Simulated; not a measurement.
# Fe5Al5, r2SCAN: a self-consistent calculation at fixed positions

Program: an electronic-structure code (development build), plane waves with its own PAW datasets. The cell is a slab in vacuum. It was generated, and needn't be a real material.

## Input

Lengths are in Å, energies in eV and positions fractional. Keys for the starting density, mixing and convergence are left out.

```yaml
crystal:
  lattice:
    - [2.851024, 0.0, 0.0]
    - [0.028456, -4.144598, 0.0]
    - [0.0, 0.0, 24.94832817]
  atoms:
    - { symbol: Fe, position: [0.508147, 0.7369, 0.34116172] }
    - { symbol: Fe, position: [0.495478, 0.240563, 0.41899318] }
    - { symbol: Fe, position: [0.483409, 0.714414, 0.49949941] }
    - { symbol: Fe, position: [0.455875, 0.210066, 0.57857471] }
    - { symbol: Fe, position: [0.481941, 0.696448, 0.65929581] }
    - { symbol: Al, position: [0.982454, 0.240815, 0.34070419] }
    - { symbol: Al, position: [0.996003, 0.74031, 0.41952109] }
    - { symbol: Al, position: [0.982607, 0.211085, 0.49968742] }
    - { symbol: Al, position: [0.981056, 0.69699, 0.57989264] }
    - { symbol: Al, position: [0.994388, 0.206729, 0.65855765] }
kpoints:
  mp_grid: { grid: [6, 4, 1], shift: [0.0, 0.5, 0.0] }
magnetization:
  spin_polarized: false
scf:
  occupations: { method: fermi_dirac, width: 0.0998 }
  lower_state_search: "off"
hamiltonian:
  pseudopotentials: { kind: paw }
  xc: r2scan
efield:
  axis: 3
  dipole_correction: true
basis:
  ecutwfc: 500
```

## Result

- Free energy: -25128.3228 eV per cell, -2512.8323 eV per atom (its zero depends on the PAW datasets)
- Energy extrapolated to zero smearing: -25128.0599 eV per cell
- Valence electrons: 95
- k-points at the start of the run: 12
- Spin: not polarised

Electrons near each atom are the smooth valence density's integral over a sphere (radii in Å: Fe 1.40, Al 1.40). The spheres may overlap, only waves up to 11 Å⁻¹ are summed, and the values aren't ionic charges.

| Atom | Electrons |
|---|---|
| Fe 1 | 15.79 |
| Fe 2 | 16.11 |
| Fe 3 | 16.10 |
| Fe 4 | 16.12 |
| Fe 5 | 15.77 |
| Al 6 | 2.44 |
| Al 7 | 2.75 |
| Al 8 | 2.73 |
| Al 9 | 2.72 |
| Al 10 | 2.42 |

Long-wave Fourier components of the smooth valence density, as its integral over the cell times exp(-iG·r), in electrons:

| h k l | d, Å | Re | Im |
|---|---|---|---|
| 0 0 1 | 24.948 | -72.3 | -0.26 |
| 0 0 2 | 12.474 | 23.0 | 0.40 |
| 0 0 3 | 8.316 | 14.9 | -0.30 |
| 0 0 4 | 6.237 | -19.5 | -0.11 |
| 0 0 5 | 4.990 | 1.01 | 0.70 |
| 0 0 6 | 4.158 | 13.6 | -1.17 |
| 0 1 0 | 4.145 | -4.14 | 11.3 |
| 0 1 1 | 4.089 | 2.47 | -5.10 |
| 0 1 -1 | 4.089 | 1.97 | -2.03 |
| 0 1 2 | 3.933 | 1.20 | -9.63 |
| 0 1 -2 | 3.933 | 1.66 | -11.5 |
| 0 1 3 | 3.709 | -2.65 | 14.4 |
| 0 1 -3 | 3.709 | -2.58 | 10.9 |
| 0 0 7 | 3.564 | -9.10 | 1.17 |

This state isn't known to be the ground state.
